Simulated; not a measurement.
# F12PdZn2Pb, a composed functional: a self-consistent calculation at fixed positions

Program: an electronic-structure code (development build), plane waves with its own PAW datasets. The cell is a stack of two films. It was generated, and needn't be a real material.

## Input

Lengths are in Å, energies in eV and positions fractional. Keys for the starting density, mixing and convergence are left out.

```yaml
crystal:
  lattice:
    - [5.251711, -0.143306, 0.006803]
    - [-0.154853, 5.619369, -0.122576]
    - [0.01109, -0.184916, 8.486035]
  atoms:
    - { symbol: F, position: [0.827594, 0.852053, 0.033519] }
    - { symbol: F, position: [0.272524, 0.686376, 0.199576] }
    - { symbol: F, position: [0.819559, 0.557489, 0.346747] }
    - { symbol: F, position: [0.946074, 0.029579, 0.322025] }
    - { symbol: F, position: [0.518109, 0.206198, 0.168943] }
    - { symbol: F, position: [0.961134, 0.337888, 0.032752] }
    - { symbol: Pd, position: [0.116008, 0.703209, 0.395909] }
    - { symbol: Zn, position: [0.614615, 0.226776, 0.382291] }
    - { symbol: Pb, position: [0.679297, 0.05325, 0.817736] }
    - { symbol: F, position: [0.381446, 0.279264, 0.879285] }
    - { symbol: F, position: [0.33359, 0.542345, 0.564] }
    - { symbol: F, position: [0.903279, 0.410819, 0.724733] }
    - { symbol: F, position: [0.037862, 0.89387, 0.719323] }
    - { symbol: F, position: [0.540351, 0.074736, 0.533238] }
    - { symbol: F, position: [0.509416, 0.744865, 0.852127] }
    - { symbol: Zn, position: [0.196378, 0.555513, 0.78987] }
kpoints:
  mp_grid: { grid: [4, 3, 2], shift: [0.5, 0.5, 0.5] }
magnetization:
  spin_polarized: false
scf:
  occupations: { method: gaussian, width: 0.0389 }
  lower_state_search: "off"
hamiltonian:
  pseudopotentials: { kind: paw }
  xc: { exchange: r2scan, correlation: pbe }
basis:
  ecutwfc: 500
```

## Result

- Free energy: -35259.5522 eV per cell, -2203.7220 eV per atom (its zero depends on the PAW datasets)
- Energy extrapolated to zero smearing: -35259.5451 eV per cell
- Valence electrons: 140
- k-points at the start of the run: 12
- Spin: not polarised

Electrons near each atom are the smooth valence density's integral over a sphere (radii in Å: F 0.96, Pd 1.40, Zn 1.40, Pb 1.40). The spheres may overlap, only waves up to 11 Å⁻¹ are summed, and the values aren't ionic charges.

| Atom | Electrons |
|---|---|
| F 1 | 6.56 |
| F 2 | 6.62 |
| F 3 | 6.78 |
| F 4 | 6.62 |
| F 5 | 6.64 |
| F 6 | 6.51 |
| Pd 7 | 17.47 |
| Zn 8 | 12.39 |
| Pb 9 | 11.79 |
| F 10 | 6.69 |
| F 11 | 6.71 |
| F 12 | 6.75 |
| F 13 | 6.67 |
| F 14 | 6.86 |
| F 15 | 6.79 |
| Zn 16 | 11.65 |

Long-wave Fourier components of the smooth valence density, as its integral over the cell times exp(-iG·r), in electrons:

| h k l | d, Å | Re | Im |
|---|---|---|---|
| 0 0 1 | 8.480 | -7.65 | 5.05 |
| 0 1 0 | 5.609 | -4.48 | 4.03 |
| 1 0 0 | 5.246 | 4.15 | 0.67 |
| 0 1 -1 | 4.775 | 3.03 | -4.75 |
| 0 1 1 | 4.587 | 5.03 | -7.72 |
| 1 0 1 | 4.463 | 1.86 | 0.91 |
| 1 0 -1 | 4.460 | -7.23 | 10.5 |
| 0 0 2 | 4.240 | -16.3 | 31.9 |
| 1 -1 0 | 3.940 | -32.9 | 2.26 |
| 1 1 0 | 3.731 | 11.2 | 45.5 |
| 1 -1 1 | 3.617 | -7.64 | 20.1 |
| 1 -1 -1 | 3.532 | 37.5 | 13.5 |
| 0 1 -2 | 3.455 | 6.85 | -3.40 |
| 1 1 -1 | 3.451 | -15.3 | -0.06 |

This state isn't known to be the ground state.
